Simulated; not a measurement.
# Bi2Cd2Zr2Se4, PBE0: a self-consistent calculation at fixed positions

Program: an electronic-structure code (development build), plane waves with its own PAW datasets. The cell is a known structure type with other elements put in, at an estimated volume. It was generated, and needn't be a real material.

## Input

Lengths are in Å, energies in eV and positions fractional. Keys for the starting density, mixing and convergence are left out.

```yaml
crystal:
  lattice:
    - [0.0, 3.921893, 0.0]
    - [6.389449, -1.960947, 0.0]
    - [0.146463, 0.0, -9.535103]
  atoms:
    - { symbol: Bi, position: [0.28679, 0.57358, 0.31286] }
    - { symbol: Bi, position: [0.71321, 0.42642, 0.68714] }
    - { symbol: Cd, position: [0.0, 0.0, 0.5] }
    - { symbol: Cd, position: [0.0, 0.0, 0.0] }
    - { symbol: Zr, position: [0.36088, 0.72176, 0.9234] }
    - { symbol: Zr, position: [0.63912, 0.27824, 0.0766] }
    - { symbol: Se, position: [0.92128, 0.84256, 0.25835] }
    - { symbol: Se, position: [0.07872, 0.15744, 0.74165] }
    - { symbol: Se, position: [0.35803, 0.71606, 0.55798] }
    - { symbol: Se, position: [0.64197, 0.28394, 0.44202] }
kpoints:
  mp_grid: { grid: [4, 2, 1], shift: [0, 0, 0] }
magnetization:
  spin_polarized: false
scf:
  occupations: { method: gaussian, width: 0.102 }
hamiltonian:
  pseudopotentials: { kind: paw }
  xc: pbe0
basis:
  ecutwfc: 420
```

## Result

The hybrid ran on the mesh above. Its free energy and density were then corrected to a 5×3×2 mesh, by adding the change that a PBE run showed between the two meshes.

- Free energy: -71557.5344 eV per cell, -7155.7534 eV per atom (its zero depends on the PAW datasets)
- Valence electrons: 158
- k-points at the start of the run: 6
- Spin: not polarised

Electrons near each atom are the smooth valence density's integral over a sphere (radii in Å: Bi 1.40, Cd 1.40, Zr 1.40, Se 1.40). The spheres may overlap, only waves up to 11 Å⁻¹ are summed, and the values aren't ionic charges.

| Atom | Electrons |
|---|---|
| Bi 1 | 12.91 |
| Bi 2 | 12.91 |
| Cd 3 | 18.92 |
| Cd 4 | 19.23 |
| Zr 5 | 9.76 |
| Zr 6 | 9.76 |
| Se 7 | 15.21 |
| Se 8 | 15.21 |
| Se 9 | 15.25 |
| Se 10 | 15.25 |

Long-wave Fourier components of the smooth valence density, as its integral over the cell times exp(-iG·r), in electrons:

| h k l | d, Å | Re | Im |
|---|---|---|---|
| 0 0 1 | 9.535 | -21.3 | 0.00 |
| 0 1 0 | 6.389 | 19.8 | 0.00 |
| 0 1 1 | 5.346 | 25.0 | 0.00 |
| 0 1 -1 | 5.270 | -4.82 | 0.00 |
| 0 0 2 | 4.768 | 21.4 | 0.00 |
| 0 1 2 | 3.849 | 20.1 | 0.00 |
| 0 1 -2 | 3.793 | 28.2 | 0.00 |
| 1 -1 0 | 3.749 | 23.3 | 0.00 |
| 1 0 0 | 3.749 | 23.3 | 0.00 |
| 1 0 1 | 3.495 | 13.2 | 0.00 |
| 1 -1 -1 | 3.495 | 13.2 | 0.00 |
| 1 0 -1 | 3.484 | 0.57 | 0.00 |
| 1 -1 1 | 3.484 | 0.60 | 0.00 |
| 0 2 0 | 3.194 | -2.95 | 0.00 |

This state isn't known to be the ground state.
